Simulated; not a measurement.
# Cu4Bi2Ge, PBE: a self-consistent calculation at fixed positions

Program: an electronic-structure code (development build), plane waves with its own PAW datasets. The cell is a known structure type with other elements put in, at an estimated volume. It was generated, and needn't be a real material.

## Input

Lengths are in Å, energies in eV and positions fractional. Keys for the starting density, mixing and convergence are left out.

```yaml
crystal:
  lattice:
    - [3.675014, 0.0, 0.0]
    - [-1.837507, 3.182657, 0.0]
    - [-1.837507, 1.060886, 11.219672]
  atoms:
    - { symbol: Cu, position: [0.289, 0.711, 0.867] }
    - { symbol: Cu, position: [0.711, 0.289, 0.133] }
    - { symbol: Bi, position: [0.425, 0.575, 0.275] }
    - { symbol: Bi, position: [0.575, 0.425, 0.725] }
    - { symbol: Ge, position: [0.0, 0.0, 0.0] }
    - { symbol: Cu, position: [0.136, 0.864, 0.408] }
    - { symbol: Cu, position: [0.864, 0.136, 0.592] }
kpoints:
  mp_grid: { grid: [6, 6, 2], shift: [0.0, 0.0, 0.5] }
magnetization:
  spin_polarized: false
scf:
  occupations: { method: fermi_dirac }
  lower_state_search: "off"
hamiltonian:
  pseudopotentials: { kind: paw }
  xc: pbe
basis:
  ecutwfc: 420
```

## Result

- Free energy: -55585.3918 eV per cell, -7940.7703 eV per atom (its zero depends on the PAW datasets)
- Energy extrapolated to zero smearing: -55585.3321 eV per cell
- Valence electrons: 120
- k-points at the start of the run: 21
- Spin: not polarised

Electrons near each atom are the smooth valence density's integral over a sphere (radii in Å: Cu 1.40, Bi 1.40, Ge 1.40). The spheres may overlap, only waves up to 11 Å⁻¹ are summed, and the values aren't ionic charges.

| Atom | Electrons |
|---|---|
| Cu 1 | 18.67 |
| Cu 2 | 18.67 |
| Bi 3 | 13.04 |
| Bi 4 | 13.04 |
| Ge 5 | 12.82 |
| Cu 6 | 18.46 |
| Cu 7 | 18.46 |

Long-wave Fourier components of the smooth valence density, as its integral over the cell times exp(-iG·r), in electrons:

| h k l | d, Å | Re | Im |
|---|---|---|---|
| 0 0 1 | 11.220 | 2.89 | 0.00 |
| 0 0 2 | 5.610 | -0.25 | 0.00 |
| 0 0 3 | 3.740 | -0.81 | 0.00 |
| 1 0 0 | 3.168 | 7.39 | 0.00 |
| 1 -1 -1 | 3.168 | 7.40 | 0.00 |
| 0 1 0 | 3.168 | 7.39 | 0.00 |
| 0 1 1 | 3.127 | -10.7 | 0.00 |
| 1 0 -1 | 3.127 | -10.7 | 0.00 |
| 1 -1 0 | 3.127 | -10.7 | 0.00 |
| 0 1 -1 | 2.977 | -7.00 | 0.00 |
| 1 0 1 | 2.977 | -7.00 | 0.00 |
| 1 -1 -2 | 2.977 | -6.99 | 0.00 |
| 1 0 -2 | 2.877 | -19.0 | 0.00 |
| 0 1 2 | 2.877 | -19.0 | 0.00 |

This state isn't known to be the ground state.
